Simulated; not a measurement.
# Mo, HSE06: a self-consistent calculation at fixed positions

Program: an electronic-structure code (development build), plane waves with its own PAW datasets. The cell is a known structure type with other elements put in, at an estimated volume. It was generated, and needn't be a real material.

## Input

Lengths are in Å, energies in eV and positions fractional. Keys for the starting density, mixing and convergence are left out.

```yaml
crystal:
  lattice:
    - [-1.575901, 1.575901, 1.575901]
    - [1.575901, -1.575901, 1.575901]
    - [1.575901, 1.575901, -1.575901]
  atoms:
    - { symbol: Mo, position: [0.0, 0.0, 0.0], spin: 2.0 }
kpoints:
  mp_grid: { grid: [5, 5, 5], shift: [0, 0, 0] }
magnetization:
  spin_polarized: true
scf:
  occupations: { method: fermi_dirac }
hamiltonian:
  pseudopotentials: { kind: paw }
  xc: hse06
basis:
  ecutwfc: 420
```

## Result

The hybrid ran on the mesh above. Its free energy and density were then corrected to a 8×8×8 mesh, by adding the change that a PBE run showed between the two meshes.

- Free energy: -4957.9069 eV per cell, -4957.9069 eV per atom (its zero depends on the PAW datasets)
- Valence electrons: 14
- k-points at the start of the run: 10
- Spin: collinear
- Total spin moment of the cell: about 0.1 μB

Electrons near each atom are the smooth valence density's integral over a sphere (radii in Å: Mo 1.40). The spheres may overlap, only waves up to 11 Å⁻¹ are summed, and the values aren't ionic charges. The spin moments are the program's own, from other spheres that don't overlap.

| Atom | Electrons | Spin moment, μB |
|---|---|---|
| Mo 1 | 12.83 | 0.07 |

Long-wave Fourier components of the smooth valence density, as its integral over the cell times exp(-iG·r), in electrons:

| h k l | d, Å | Re | Im |
|---|---|---|---|
| 0 0 1 | 2.229 | 5.16 | 0.00 |
| 0 1 0 | 2.229 | 5.16 | 0.00 |
| 0 1 -1 | 2.229 | 5.16 | 0.00 |
| 1 0 0 | 2.229 | 5.16 | 0.00 |
| 1 0 -1 | 2.229 | 5.16 | 0.00 |
| 1 -1 0 | 2.229 | 5.16 | 0.00 |
| 1 1 -1 | 1.576 | 2.48 | 0.00 |
| 1 -1 1 | 1.576 | 2.48 | 0.00 |
| 1 -1 -1 | 1.576 | 2.48 | 0.00 |
| 2 -1 -1 | 1.287 | 1.30 | 0.00 |
| 0 1 1 | 1.287 | 1.30 | 0.00 |
| 0 1 -2 | 1.287 | 1.30 | 0.00 |
| 0 2 -1 | 1.287 | 1.30 | 0.00 |
| 1 0 1 | 1.287 | 1.30 | 0.00 |

This state isn't known to be the ground state.
